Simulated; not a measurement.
# CuNiF5, PBE: a self-consistent calculation at fixed positions

Program: an electronic-structure code (development build), plane waves with its own PAW datasets. The cell is a known structure type with other elements put in, at an estimated volume. It was generated, and needn't be a real material.

## Input

Lengths are in Å, energies in eV and positions fractional. Keys for the starting density, mixing and convergence are left out.

```yaml
crystal:
  lattice:
    - [0.0, 0.0, 3.415202]
    - [3.50292, -2.95107, 1.707601]
    - [3.50292, 2.95107, -1.707601]
  atoms:
    - { symbol: Cu, position: [0.0, 0.0, 0.0], spin: 1, spin_axis: [0.7166, 0.6037, -0.34933] }
    - { symbol: Ni, position: [0.0, 0.5, 0.5], spin: -2, spin_axis: [0.7166, 0.6037, -0.34933] }
    - { symbol: F, position: [0.0, 0.74, 0.74] }
    - { symbol: F, position: [0.0, 0.26, 0.26] }
    - { symbol: F, position: [0.5, 0.5, 0.5] }
    - { symbol: F, position: [0.71, 0.79, 0.21] }
    - { symbol: F, position: [0.29, 0.21, 0.79] }
kpoints:
  mp_grid: { grid: [6, 4, 4], shift: [0.0, 0.5, 0.5] }
magnetization:
  noncollinear: true
  spin_orbit: false
scf:
  occupations: { method: gaussian, width: 0.2187 }
hamiltonian:
  pseudopotentials: { kind: paw }
  xc: pbe
basis:
  ecutwfc: 420
```

## Result

- Free energy: -16501.5485 eV per cell, -2357.3641 eV per atom (its zero depends on the PAW datasets)
- Energy extrapolated to zero smearing: -16501.5228 eV per cell
- Valence electrons: 72
- k-points at the start of the run: 32
- Spin: spinor wavefunctions
- Total spin moment of the cell: about (0.2, 0.2, -0.1) μB

Electrons near each atom are the smooth valence density's integral over a sphere (radii in Å: Cu 1.40, Ni 1.38, F 0.96). The spheres may overlap, only waves up to 11 Å⁻¹ are summed, and the values aren't ionic charges. The spin moments are the program's own, under a smooth weight round each atom that overlaps its neighbours', so an atom can show some of a neighbour's spin and they needn't add up to the total.

| Atom | Electrons | Spin moment (x, y, z), μB |
|---|---|---|
| Cu 1 | 19.00 | 0.32, 0.27, -0.16 |
| Ni 2 | 21.42 | -0.14, -0.12, 0.07 |
| F 3 | 6.86 | 0.02, 0.01, -0.01 |
| F 4 | 6.86 | 0.02, 0.01, -0.01 |
| F 5 | 6.90 | -0.04, -0.03, 0.02 |
| F 6 | 6.79 | 0.02, 0.02, -0.01 |
| F 7 | 6.79 | 0.02, 0.02, -0.01 |

Long-wave Fourier components of the smooth valence density, as its integral over the cell times exp(-iG·r), in electrons:

| h k l | d, Å | Re | Im |
|---|---|---|---|
| 0 0 1 | 4.514 | -2.85 | 0.00 |
| 0 1 0 | 4.514 | -2.85 | 0.00 |
| 0 1 1 | 3.503 | 35.3 | 0.00 |
| 1 0 -1 | 3.070 | -5.07 | 0.00 |
| 1 1 0 | 3.070 | -5.07 | 0.00 |
| 1 0 0 | 2.956 | 30.3 | 0.00 |
| 1 1 -1 | 2.956 | 30.3 | 0.00 |
| 0 1 -1 | 2.951 | 34.3 | 0.00 |
| 1 0 -2 | 2.259 | 8.22 | 0.00 |
| 1 1 1 | 2.259 | 8.22 | 0.00 |
| 1 2 0 | 2.259 | 8.22 | 0.00 |
| 1 -1 -1 | 2.259 | 8.22 | 0.00 |
| 0 0 2 | 2.257 | 11.5 | 0.00 |
| 0 2 0 | 2.257 | 11.5 | 0.00 |

This state isn't known to be the ground state.
